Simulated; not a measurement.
# Ta2Be4, r2SCAN: a self-consistent calculation at fixed positions

Program: an electronic-structure code (development build), plane waves with its own PAW datasets. The cell is a known structure type with other elements put in, at an estimated volume. It was generated, and needn't be a real material.

## Input

Lengths are in Å, energies in eV and positions fractional. Keys for the starting density, mixing and convergence are left out.

```yaml
crystal:
  lattice:
    - [0.0, 3.240008, 3.240008]
    - [3.240008, 0.0, 3.240008]
    - [3.240008, 3.240008, 0.0]
  atoms:
    - { symbol: Ta, position: [0.0, 0.0, 0.0] }
    - { symbol: Ta, position: [0.25, 0.25, 0.25] }
    - { symbol: Be, position: [0.625, 0.625, 0.625] }
    - { symbol: Be, position: [0.125, 0.625, 0.625] }
    - { symbol: Be, position: [0.625, 0.625, 0.125] }
    - { symbol: Be, position: [0.625, 0.125, 0.625] }
kpoints:
  mp_grid: { grid: [5, 5, 5], shift: [0.0, 0.0, 0.0] }
magnetization:
  spin_polarized: false
scf:
  occupations: { method: methfessel_paxton, width: 0.0175 }
  lower_state_search: "off"
hamiltonian:
  pseudopotentials: { kind: paw }
  xc: r2scan
basis:
  ecutwfc: 500
```

## Result

- Free energy: -20263.3253 eV per cell, -3377.2209 eV per atom (its zero depends on the PAW datasets)
- Energy extrapolated to zero smearing: -20263.3253 eV per cell
- Valence electrons: 34
- k-points at the start of the run: 10
- Spin: not polarised

Electrons near each atom are the smooth valence density's integral over a sphere (radii in Å: Ta 1.40, Be 1.31). The spheres may overlap, only waves up to 11 Å⁻¹ are summed, and the values aren't ionic charges.

| Atom | Electrons |
|---|---|
| Ta 1 | 11.38 |
| Ta 2 | 11.38 |
| Be 3 | 2.29 |
| Be 4 | 2.29 |
| Be 5 | 2.29 |
| Be 6 | 2.29 |

Long-wave Fourier components of the smooth valence density, as its integral over the cell times exp(-iG·r), in electrons:

| h k l | d, Å | Re | Im |
|---|---|---|---|
| 0 0 1 | 3.741 | 6.88 | -6.88 |
| 0 1 0 | 3.741 | 6.88 | -6.88 |
| 1 0 0 | 3.741 | 6.88 | -6.88 |
| 1 1 1 | 3.741 | 6.88 | 6.88 |
| 0 1 -1 | 2.291 | 8.76 | 0.00 |
| 1 0 -1 | 2.291 | 8.76 | 0.00 |
| 1 1 2 | 2.291 | 8.76 | 0.00 |
| 1 2 1 | 2.291 | 8.76 | 0.00 |
| 1 -1 0 | 2.291 | 8.76 | 0.00 |
| 2 1 1 | 2.291 | 8.76 | 0.00 |
| 0 1 2 | 1.954 | 3.33 | 3.33 |
| 0 2 1 | 1.954 | 3.33 | 3.33 |
| 1 0 2 | 1.954 | 3.33 | 3.33 |
| 1 2 2 | 1.954 | 3.33 | -3.33 |

This state isn't known to be the ground state.
